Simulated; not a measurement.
# Sn3Ru3As3, PBE: a self-consistent calculation at fixed positions

Program: an electronic-structure code (development build), plane waves with its own PAW datasets. The cell is disordered. It was generated, and needn't be a real material.

## Input

Lengths are in Å, energies in eV and positions fractional. Keys for the starting density, mixing and convergence are left out.

```yaml
crystal:
  lattice:
    - [6.065002, 0.912204, -0.785597]
    - [-1.219079, 5.300781, -0.520353]
    - [1.981687, 0.030193, 5.472341]
  atoms:
    - { symbol: Sn, position: [0.915594, 0.933993, 0.852788] }
    - { symbol: Sn, position: [0.370447, 0.913545, 0.795308] }
    - { symbol: Sn, position: [0.711156, 0.372084, 0.107204] }
    - { symbol: Ru, position: [0.081359, 0.704108, 0.184505] }
    - { symbol: Ru, position: [0.741153, 0.183517, 0.545479] }
    - { symbol: Ru, position: [0.530631, 0.860267, 0.209533] }
    - { symbol: As, position: [0.358938, 0.411242, 0.829426] }
    - { symbol: As, position: [0.713498, 0.669328, 0.527212] }
    - { symbol: As, position: [0.263806, 0.261084, 0.260556] }
kpoints:
  mp_grid: { grid: [3, 4, 3], shift: [0.5, 0.0, 0.5] }
magnetization:
  spin_polarized: false
scf:
  occupations: { method: fermi_dirac }
  lower_state_search: "off"
hamiltonian:
  pseudopotentials: { kind: paw }
  xc: pbe
basis:
  ecutwfc: 420
```

## Result

- Free energy: -50272.1428 eV per cell, -5585.7936 eV per atom (its zero depends on the PAW datasets)
- Energy extrapolated to zero smearing: -50271.9995 eV per cell
- Valence electrons: 135
- k-points at the start of the run: 19
- Spin: not polarised

Electrons near each atom are the smooth valence density's integral over a sphere (radii in Å: Sn 1.40, Ru 1.40, As 1.40). The spheres may overlap, only waves up to 11 Å⁻¹ are summed, and the values aren't ionic charges.

| Atom | Electrons |
|---|---|
| Sn 1 | 12.33 |
| Sn 2 | 12.39 |
| Sn 3 | 12.30 |
| Ru 4 | 14.89 |
| Ru 5 | 14.91 |
| Ru 6 | 14.94 |
| As 7 | 13.97 |
| As 8 | 14.19 |
| As 9 | 13.83 |

Long-wave Fourier components of the smooth valence density, as its integral over the cell times exp(-iG·r), in electrons:

| h k l | d, Å | Re | Im |
|---|---|---|---|
| 1 0 0 | 6.036 | -15.7 | 8.10 |
| 0 0 1 | 5.619 | 7.62 | -8.10 |
| 0 1 0 | 5.391 | 4.44 | 4.83 |
| 1 0 1 | 4.620 | -0.64 | -23.1 |
| 0 1 -1 | 4.221 | -2.61 | -4.84 |
| 1 -1 0 | 4.082 | 3.55 | -3.28 |
| 1 1 0 | 3.962 | -2.41 | 8.43 |
| 1 -1 1 | 3.794 | -6.79 | 5.61 |
| 1 0 -1 | 3.742 | 5.36 | -16.2 |
| 0 1 1 | 3.627 | 1.00 | 10.4 |
| 1 1 1 | 3.278 | 2.56 | 24.3 |
| 1 1 -1 | 3.199 | 12.2 | -7.76 |
| 2 0 0 | 3.018 | -20.2 | 5.43 |
| 1 -1 -1 | 2.963 | 2.76 | -14.7 |

This state isn't known to be the ground state.
